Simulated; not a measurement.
# Ni2Si4, PBE: a self-consistent calculation at fixed positions

Program: an electronic-structure code (development build), plane waves with its own PAW datasets. The cell is a known structure type with other elements put in, then strained and with its atoms displaced. It was generated, and needn't be a real material.

## Input

Lengths are in Å, energies in eV and positions fractional. Keys for the starting density, mixing and convergence are left out.

```yaml
crystal:
  lattice:
    - [-0.013285, 4.476321, 0.000273]
    - [0.019971, -2.237909, 4.143385]
    - [3.88621, 2.22661, 0.012695]
  atoms:
    - { symbol: Ni, position: [0.013818, 0.008826, 0.968663] }
    - { symbol: Ni, position: [0.229663, 0.533568, 0.527336] }
    - { symbol: Si, position: [0.764423, 0.020275, 0.674915] }
    - { symbol: Si, position: [0.301053, 0.990032, 0.320478] }
    - { symbol: Si, position: [0.625124, 0.486406, 0.83422] }
    - { symbol: Si, position: [0.906287, 0.454677, 0.181662] }
kpoints:
  mp_grid: { grid: [5, 4, 5], shift: [0.0, 0.0, 0.5] }
magnetization:
  spin_polarized: false
scf:
  occupations: { method: fermi_dirac }
  lower_state_search: "off"
hamiltonian:
  pseudopotentials: { kind: paw }
  xc: pbe
basis:
  ecutwfc: 420
```

## Result

- Free energy: -14221.3031 eV per cell, -2370.2172 eV per atom (its zero depends on the PAW datasets)
- Energy extrapolated to zero smearing: -14221.2531 eV per cell
- Valence electrons: 52
- k-points at the start of the run: 51
- Spin: not polarised

Electrons near each atom are the smooth valence density's integral over a sphere (radii in Å: Ni 1.38, Si 1.40). The spheres may overlap, only waves up to 11 Å⁻¹ are summed, and the values aren't ionic charges.

| Atom | Electrons |
|---|---|
| Ni 1 | 18.22 |
| Ni 2 | 18.10 |
| Si 3 | 4.12 |
| Si 4 | 3.92 |
| Si 5 | 3.83 |
| Si 6 | 3.79 |

Long-wave Fourier components of the smooth valence density, as its integral over the cell times exp(-iG·r), in electrons:

| h k l | d, Å | Re | Im |
|---|---|---|---|
| 0 1 0 | 4.144 | 0.42 | 1.47 |
| 0 0 1 | 3.893 | -0.03 | 5.46 |
| 1 -1 0 | 3.526 | 8.60 | 11.7 |
| 1 0 0 | 3.518 | 16.3 | -13.6 |
| 1 0 1 | 3.511 | 12.3 | 15.5 |
| 1 -1 1 | 3.502 | 14.8 | -10.1 |
| 0 1 1 | 2.846 | 23.8 | -3.23 |
| 0 1 -1 | 2.828 | 24.5 | -3.98 |
| 1 -2 0 | 2.256 | 17.6 | -9.24 |
| 1 1 1 | 2.252 | 8.12 | -10.2 |
| 1 1 0 | 2.249 | 12.4 | 9.44 |
| 1 -2 1 | 2.245 | 6.35 | 13.0 |
| 2 -1 1 | 2.238 | 0.30 | -2.36 |
| 1 -1 -1 | 2.175 | 16.7 | -12.7 |

This state isn't known to be the ground state.
